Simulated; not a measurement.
# Rh10Sm2Ge4B2Ce2, PBE: a self-consistent calculation at fixed positions

Program: an electronic-structure code (development build), plane waves with its own PAW datasets. The cell is a stack of two films. It was generated, and needn't be a real material.

## Input

Lengths are in Å, energies in eV and positions fractional. Keys for the starting density, mixing and convergence are left out.

```yaml
crystal:
  lattice:
    - [4.014701, 0.049674, -0.078459]
    - [-0.049674, -4.067775, -0.08531]
    - [-0.414676, 0.450885, 22.262929]
  atoms:
    - { symbol: Rh, position: [0.134893, 0.346621, 0.225591] }
    - { symbol: Rh, position: [0.657059, 0.915983, 0.477897] }
    - { symbol: Rh, position: [0.643765, 0.852765, 0.226743] }
    - { symbol: Rh, position: [0.130072, 0.369249, 0.48656] }
    - { symbol: Sm, position: [0.655264, 0.36143, 0.099193] }
    - { symbol: Sm, position: [0.143531, 0.851825, 0.3508] }
    - { symbol: Ge, position: [0.176866, 0.863125, 0.159376] }
    - { symbol: Ge, position: [0.632574, 0.361678, 0.416073] }
    - { symbol: Ge, position: [0.163115, 0.887343, 0.036076] }
    - { symbol: Ge, position: [0.658846, 0.407017, 0.289104] }
    - { symbol: Rh, position: [0.032585, 0.288401, 0.730687] }
    - { symbol: Rh, position: [0.021961, 0.293949, 0.955125] }
    - { symbol: Rh, position: [0.532697, 0.76749, 0.733845] }
    - { symbol: Rh, position: [0.527885, 0.786512, 0.953529] }
    - { symbol: B, position: [0.039838, 0.752201, 0.553491] }
    - { symbol: B, position: [0.022528, 0.763674, 0.768418] }
    - { symbol: Ce, position: [0.540849, 0.262844, 0.628475] }
    - { symbol: Ce, position: [0.566473, 0.280907, 0.850022] }
    - { symbol: Rh, position: [0.039083, 0.764101, 0.651428] }
    - { symbol: Rh, position: [0.033352, 0.748652, 0.870314] }
kpoints:
  mp_grid: { grid: [5, 5, 1], shift: [0.5, 0.0, 0.5] }
magnetization:
  spin_polarized: false
scf:
  occupations: { method: fermi_dirac }
  lower_state_search: "off"
hamiltonian:
  pseudopotentials: { kind: paw }
  xc: pbe
basis:
  ecutwfc: 420
```

## Result

- Free energy: -111162.1713 eV per cell, -5558.1086 eV per atom (its zero depends on the PAW datasets)
- Energy extrapolated to zero smearing: -111161.1367 eV per cell
- Valence electrons: 288
- k-points at the start of the run: 13
- Spin: not polarised

Electrons near each atom are the smooth valence density's integral over a sphere (radii in Å: Rh 1.40, Sm 1.40, Ge 1.40, B 1.15, Ce 1.40). The spheres may overlap, only waves up to 11 Å⁻¹ are summed, and the values aren't ionic charges.

| Atom | Electrons |
|---|---|
| Rh 1 | 16.40 |
| Rh 2 | 16.24 |
| Rh 3 | 16.43 |
| Rh 4 | 16.25 |
| Sm 5 | 13.70 |
| Sm 6 | 13.69 |
| Ge 7 | 13.25 |
| Ge 8 | 13.22 |
| Ge 9 | 12.98 |
| Ge 10 | 13.33 |
| Rh 11 | 16.42 |
| Rh 12 | 16.17 |
| Rh 13 | 16.43 |
| Rh 14 | 16.21 |
| B 15 | 2.49 |
| B 16 | 2.97 |
| Ce 17 | 9.38 |
| Ce 18 | 9.42 |
| Rh 19 | 16.48 |
| Rh 20 | 16.39 |

Long-wave Fourier components of the smooth valence density, as its integral over the cell times exp(-iG·r), in electrons:

| h k l | d, Å | Re | Im |
|---|---|---|---|
| 0 0 1 | 22.236 | 7.34 | -3.32 |
| 0 0 2 | 11.118 | -13.0 | 7.39 |
| 0 0 3 | 7.412 | 1.61 | 4.78 |
| 0 0 4 | 5.559 | 29.2 | 53.3 |
| 0 0 5 | 4.447 | -21.6 | -15.9 |
| 0 1 0 | 4.064 | -1.46 | 15.0 |
| 0 1 -1 | 4.028 | 19.4 | 12.1 |
| 1 0 0 | 4.012 | 16.5 | -1.20 |
| 1 0 -1 | 3.975 | 2.64 | -25.6 |
| 0 1 1 | 3.969 | -4.92 | 12.1 |
| 1 0 1 | 3.921 | 9.67 | 2.50 |
| 0 1 -2 | 3.870 | 4.25 | 0.91 |
| 1 0 -2 | 3.821 | 10.6 | 2.84 |
| 0 1 2 | 3.767 | 11.0 | -15.2 |

This state isn't known to be the ground state.
